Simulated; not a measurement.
# Sb4S8Tl4, a composed functional: a self-consistent calculation at fixed positions

Program: an electronic-structure code (development build), plane waves with its own PAW datasets. The cell is a known structure type with other elements put in, at an estimated volume. It was generated, and needn't be a real material.

## Input

Lengths are in Å, energies in eV and positions fractional. Keys for the starting density, mixing and convergence are left out.

```yaml
crystal:
  lattice:
    - [8.917173, 0.0, 0.0]
    - [0.0, 3.99843, 0.0]
    - [4.300806, 0.0, 11.571]
  atoms:
    - { symbol: Sb, position: [0.581, 0.241, 0.6113] }
    - { symbol: Sb, position: [0.419, 0.741, 0.3887] }
    - { symbol: Sb, position: [0.1878, 0.246, 0.8875] }
    - { symbol: Sb, position: [0.8122, 0.746, 0.1125] }
    - { symbol: S, position: [0.6053, 0.249, 0.1184] }
    - { symbol: S, position: [0.3947, 0.749, 0.8816] }
    - { symbol: Tl, position: [0.0538, 0.2377, 0.6449] }
    - { symbol: Tl, position: [0.9462, 0.7377, 0.3551] }
    - { symbol: S, position: [0.6558, 0.241, 0.3949] }
    - { symbol: S, position: [0.3442, 0.741, 0.6051] }
    - { symbol: Tl, position: [0.6852, 0.25, 0.8595] }
    - { symbol: Tl, position: [0.3148, 0.75, 0.1405] }
    - { symbol: S, position: [0.2085, 0.245, 0.3921] }
    - { symbol: S, position: [0.7915, 0.745, 0.6079] }
    - { symbol: S, position: [0.0613, 0.242, 0.1041] }
    - { symbol: S, position: [0.9387, 0.742, 0.8959] }
kpoints:
  mp_grid: { grid: [2, 5, 2], shift: [0.5, 0.0, 0.0] }
magnetization:
  spin_polarized: false
scf:
  occupations: { method: cold, width: 0.0632 }
  lower_state_search: "off"
hamiltonian:
  pseudopotentials: { kind: paw }
  xc: { exchange: { b88: 0.7, rpw86: 0.3 }, correlation: lyp }
basis:
  ecutwfc: 420
```

## Result

- Free energy: -79260.5343 eV per cell, -4953.7834 eV per atom (its zero depends on the PAW datasets)
- Energy extrapolated to zero smearing: -79260.5343 eV per cell
- Valence electrons: 160
- k-points at the start of the run: 6
- Spin: not polarised

Electrons near each atom are the smooth valence density's integral over a sphere (radii in Å: Sb 1.40, S 1.32, Tl 1.40). The spheres may overlap, only waves up to 11 Å⁻¹ are summed, and the values aren't ionic charges.

| Atom | Electrons |
|---|---|
| Sb 1 | 12.89 |
| Sb 2 | 12.89 |
| Sb 3 | 12.90 |
| Sb 4 | 12.90 |
| S 5 | 5.24 |
| S 6 | 5.24 |
| Tl 7 | 11.18 |
| Tl 8 | 11.18 |
| S 9 | 5.28 |
| S 10 | 5.28 |
| Tl 11 | 11.18 |
| Tl 12 | 11.18 |
| S 13 | 5.25 |
| S 14 | 5.25 |
| S 15 | 5.28 |
| S 16 | 5.28 |

Long-wave Fourier components of the smooth valence density, as its integral over the cell times exp(-iG·r), in electrons:

| h k l | d, Å | Re | Im |
|---|---|---|---|
| 0 0 1 | 11.571 | -0.06 | 0.00 |
| 1 0 0 | 8.358 | -2.38 | 0.00 |
| 1 0 1 | 8.282 | 9.26 | 0.00 |
| 1 0 -1 | 5.873 | 11.7 | 0.00 |
| 1 0 2 | 5.795 | 8.01 | 0.00 |
| 0 0 2 | 5.785 | 6.50 | 0.00 |
| 2 0 1 | 4.458 | 2.13 | 0.00 |
| 2 0 0 | 4.179 | -4.58 | 0.00 |
| 2 0 2 | 4.141 | -5.29 | 0.00 |
| 1 0 -2 | 4.131 | -15.3 | 0.00 |
| 1 0 3 | 4.085 | 10.9 | 0.00 |
| 0 0 3 | 3.857 | -0.89 | 0.00 |
| 0 1 1 | 3.779 | 34.9 | 1.48 |
| 0 1 -1 | 3.779 | -34.9 | -1.48 |

This state isn't known to be the ground state.
